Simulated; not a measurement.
# Ga2Ca2N2, r2SCAN: a self-consistent calculation at fixed positions

Program: an electronic-structure code (development build), plane waves with its own PAW datasets. The cell matches entry 2106735 of the Crystallography Open Database, at 0.962 times its volume per atom.

## Input

Lengths are in Å, energies in eV and positions fractional. Keys for the starting density, mixing and convergence are left out.

```yaml
crystal:
  lattice:
    - [3.52443234, 0.0, 0.0]
    - [0.0, 3.52443234, 0.0]
    - [0.0, 0.0, 7.46152931]
  atoms:
    - { symbol: Ga, position: [0.0, 0.5, 0.0839] }
    - { symbol: Ga, position: [0.5, 0.0, 0.9161] }
    - { symbol: Ca, position: [0.0, 0.5, 0.6503] }
    - { symbol: Ca, position: [0.5, 0.0, 0.3497] }
    - { symbol: "N", position: [0.0, 0.5, 0.33] }
    - { symbol: "N", position: [0.5, 0.0, 0.67] }
kpoints:
  mp_grid: { grid: [5, 5, 3], shift: [0.5, 0.5, 0.5] }
magnetization:
  spin_polarized: false
scf:
  occupations: { method: fermi_dirac, width: 0.0138 }
  lower_state_search: "off"
hamiltonian:
  pseudopotentials: { kind: paw }
  xc: r2scan
basis:
  ecutwfc: 500
```

## Result

- Free energy: -11998.7314 eV per cell, -1999.7886 eV per atom (its zero depends on the PAW datasets)
- Energy extrapolated to zero smearing: -11998.7312 eV per cell
- Valence electrons: 56
- k-points at the start of the run: 12
- Spin: not polarised

Electrons near each atom are the smooth valence density's integral over a sphere (radii in Å: Ga 1.40, Ca 1.40, N 1.02). The spheres may overlap, only waves up to 11 Å⁻¹ are summed, and the values aren't ionic charges.

| Atom | Electrons |
|---|---|
| Ga 1 | 12.37 |
| Ga 2 | 12.37 |
| Ca 3 | 8.69 |
| Ca 4 | 8.69 |
| N 5 | 4.90 |
| N 6 | 4.90 |

Long-wave Fourier components of the smooth valence density, as its integral over the cell times exp(-iG·r), in electrons:

| h k l | d, Å | Re | Im |
|---|---|---|---|
| 0 0 1 | 7.462 | 5.83 | 0.00 |
| 0 0 2 | 3.731 | 1.51 | 0.00 |
| 0 1 1 | 3.187 | 0.00 | 6.25 |
| 0 1 -1 | 3.187 | 0.00 | -6.25 |
| 1 0 1 | 3.187 | 0.00 | -6.25 |
| 1 0 -1 | 3.187 | 0.00 | 6.25 |
| 0 1 2 | 2.562 | 0.00 | 18.5 |
| 0 1 -2 | 2.562 | 0.00 | -18.5 |
| 1 0 2 | 2.562 | 0.00 | -18.5 |
| 1 0 -2 | 2.562 | 0.00 | 18.5 |
| 1 1 0 | 2.492 | -31.5 | 0.00 |
| 1 -1 0 | 2.492 | -31.5 | 0.00 |
| 0 0 3 | 2.487 | 15.1 | 0.00 |
| 1 1 1 | 2.364 | -5.71 | 0.00 |

This state isn't known to be the ground state.
